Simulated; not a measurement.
# Os4Pu2, PBE: a self-consistent calculation at fixed positions

Program: an electronic-structure code (development build), plane waves with its own PAW datasets. The cell matches entry 2300520 of the Crystallography Open Database, at 1.048 times its volume per atom.

## Input

Lengths are in Å, energies in eV and positions fractional. Keys for the starting density, mixing and convergence are left out.

```yaml
crystal:
  lattice:
    - [0.0, 3.82479235, 3.82479235]
    - [3.82479235, 0.0, 3.82479235]
    - [3.82479235, 3.82479235, 0.0]
  atoms:
    - { symbol: Os, position: [0.625, 0.625, 0.625], spin: 2.0 }
    - { symbol: Os, position: [0.125, 0.625, 0.625], spin: 2.0 }
    - { symbol: Os, position: [0.625, 0.625, 0.125], spin: 2.0 }
    - { symbol: Os, position: [0.625, 0.125, 0.625], spin: 2.0 }
    - { symbol: Pu, position: [0.0, 0.0, 0.0], spin: 5.0 }
    - { symbol: Pu, position: [0.25, 0.25, 0.25], spin: 5.0 }
kpoints:
  mp_grid: { grid: [4, 4, 4], shift: [0.0, 0.0, 0.0] }
magnetization:
  spin_polarized: true
scf:
  occupations: { method: fermi_dirac, width: 0.0922 }
hamiltonian:
  pseudopotentials: { kind: paw }
  xc: pbe
basis:
  ecutwfc: 420
```

## Result

- Free energy: -75682.4345 eV per cell, -12613.7391 eV per atom (its zero depends on the PAW datasets)
- Energy extrapolated to zero smearing: -75682.2511 eV per cell
- Valence electrons: 96
- k-points at the start of the run: 8
- Spin: collinear
- Total spin moment of the cell: about 8.6 μB

Electrons near each atom are the smooth valence density's integral over a sphere (radii in Å: Os 1.40, Pu 1.40). The spheres may overlap, only waves up to 11 Å⁻¹ are summed, and the values aren't ionic charges. The spin moments are the program's own, from other spheres that don't overlap.

| Atom | Electrons | Spin moment, μB |
|---|---|---|
| Os 1 | 14.92 | -0.36 |
| Os 2 | 14.92 | -0.36 |
| Os 3 | 14.92 | -0.36 |
| Os 4 | 14.92 | -0.36 |
| Pu 5 | 13.34 | 4.70 |
| Pu 6 | 13.34 | 4.70 |

Long-wave Fourier components of the smooth valence density, as the integral over the cell of the density times exp(-iG·r), in electrons:

| h k l | d, Å | Re | Im |
|---|---|---|---|
| 0 0 1 | 4.417 | -6.26 | 6.26 |
| 0 1 0 | 4.417 | -6.26 | 6.26 |
| 1 0 0 | 4.417 | -6.26 | 6.26 |
| 1 1 1 | 4.417 | -6.26 | -6.26 |
| 0 1 -1 | 2.704 | 12.6 | 0.00 |
| 1 0 -1 | 2.704 | 12.6 | 0.00 |
| 1 1 2 | 2.704 | 12.6 | 0.00 |
| 1 2 1 | 2.704 | 12.6 | 0.00 |
| 1 -1 0 | 2.704 | 12.6 | 0.00 |
| 2 1 1 | 2.704 | 12.6 | 0.00 |
| 0 1 2 | 2.306 | 14.0 | 14.0 |
| 0 2 1 | 2.306 | 14.0 | 14.0 |
| 1 0 2 | 2.306 | 14.0 | 14.0 |
| 1 1 -1 | 2.306 | 14.0 | -14.0 |

This state isn't known to be the ground state. An open f shell has many self-consistent states, and a run often ends in a higher one.
